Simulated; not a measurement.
# S8Ga2Sc3Na, PBE: a self-consistent calculation at fixed positions

Program: an electronic-structure code (development build), plane waves with its own PAW datasets. The cell is a known structure type with other elements put in, then strained and with its atoms displaced. It was generated, and needn't be a real material.

## Input

Lengths are in Å, energies in eV and positions fractional. Keys for the starting density, mixing and convergence are left out.

```yaml
crystal:
  lattice:
    - [7.5479, 0.00338, 0.016428]
    - [-3.771023, 6.565761, -0.020756]
    - [0.01324, -0.011673, 6.071611]
  atoms:
    - { symbol: S, position: [0.324693, 0.665905, 0.76936] }
    - { symbol: S, position: [0.668777, 0.309459, 0.255633] }
    - { symbol: S, position: [0.688342, 0.856032, 0.266] }
    - { symbol: S, position: [0.132981, 0.77364, 0.236488] }
    - { symbol: S, position: [0.194019, 0.349006, 0.233434] }
    - { symbol: S, position: [0.815857, 0.648, 0.736935] }
    - { symbol: S, position: [0.809241, 0.185537, 0.781308] }
    - { symbol: S, position: [0.349096, 0.189894, 0.778614] }
    - { symbol: Ga, position: [0.332966, 0.658245, 0.463678] }
    - { symbol: Ga, position: [0.650531, 0.325221, 0.630103] }
    - { symbol: Sc, position: [0.4886, 0.986566, 0.004001] }
    - { symbol: Sc, position: [0.997335, 0.500299, 0.011329] }
    - { symbol: Sc, position: [0.474714, 0.492156, 0.014913] }
    - { symbol: Na, position: [0.990761, 0.974767, 0.472282] }
kpoints:
  mp_grid: { grid: [3, 3, 3], shift: [0.0, 0.0, 0.5] }
magnetization:
  spin_polarized: false
scf:
  occupations: { method: gaussian, width: 0.1112 }
  lower_state_search: "off"
hamiltonian:
  pseudopotentials: { kind: paw }
  xc: pbe
basis:
  ecutwfc: 420
```

## Result

- Free energy: -22692.6698 eV per cell, -1620.9050 eV per atom (its zero depends on the PAW datasets)
- Energy extrapolated to zero smearing: -22692.6698 eV per cell
- Valence electrons: 116
- k-points at the start of the run: 14
- Spin: not polarised

Electrons near each atom are the smooth valence density's integral over a sphere (radii in Å: S 1.32, Ga 1.40, Sc 1.40, Na 1.40). The spheres may overlap, only waves up to 11 Å⁻¹ are summed, and the values aren't ionic charges.

| Atom | Electrons |
|---|---|
| S 1 | 5.87 |
| S 2 | 5.40 |
| S 3 | 5.27 |
| S 4 | 5.45 |
| S 5 | 5.44 |
| S 6 | 5.39 |
| S 7 | 5.51 |
| S 8 | 5.49 |
| Ga 9 | 12.51 |
| Ga 10 | 12.69 |
| Sc 11 | 9.52 |
| Sc 12 | 9.75 |
| Sc 13 | 9.67 |
| Na 14 | 8.45 |

Long-wave Fourier components of the smooth valence density, as its integral over the cell times exp(-iG·r), in electrons:

| h k l | d, Å | Re | Im |
|---|---|---|---|
| 0 1 0 | 6.567 | -15.7 | 0.23 |
| 1 0 0 | 6.547 | -14.3 | -0.62 |
| 1 -1 0 | 6.542 | -14.1 | -0.05 |
| 0 0 1 | 6.072 | 2.74 | 2.43 |
| 0 1 -1 | 4.467 | -16.4 | -1.52 |
| 1 -1 1 | 4.463 | 2.16 | -4.34 |
| 1 0 1 | 4.456 | -14.5 | -6.90 |
| 0 1 1 | 4.450 | 3.59 | -7.68 |
| 1 0 -1 | 4.448 | 2.74 | 5.03 |
| 1 -1 -1 | 4.438 | -18.7 | 3.02 |
| 1 1 0 | 3.789 | 19.2 | 8.93 |
| 1 -2 0 | 3.786 | 20.1 | -1.32 |
| 2 -1 0 | 3.774 | 19.9 | -2.92 |
| 0 2 0 | 3.284 | 3.57 | 1.84 |

This state isn't known to be the ground state.
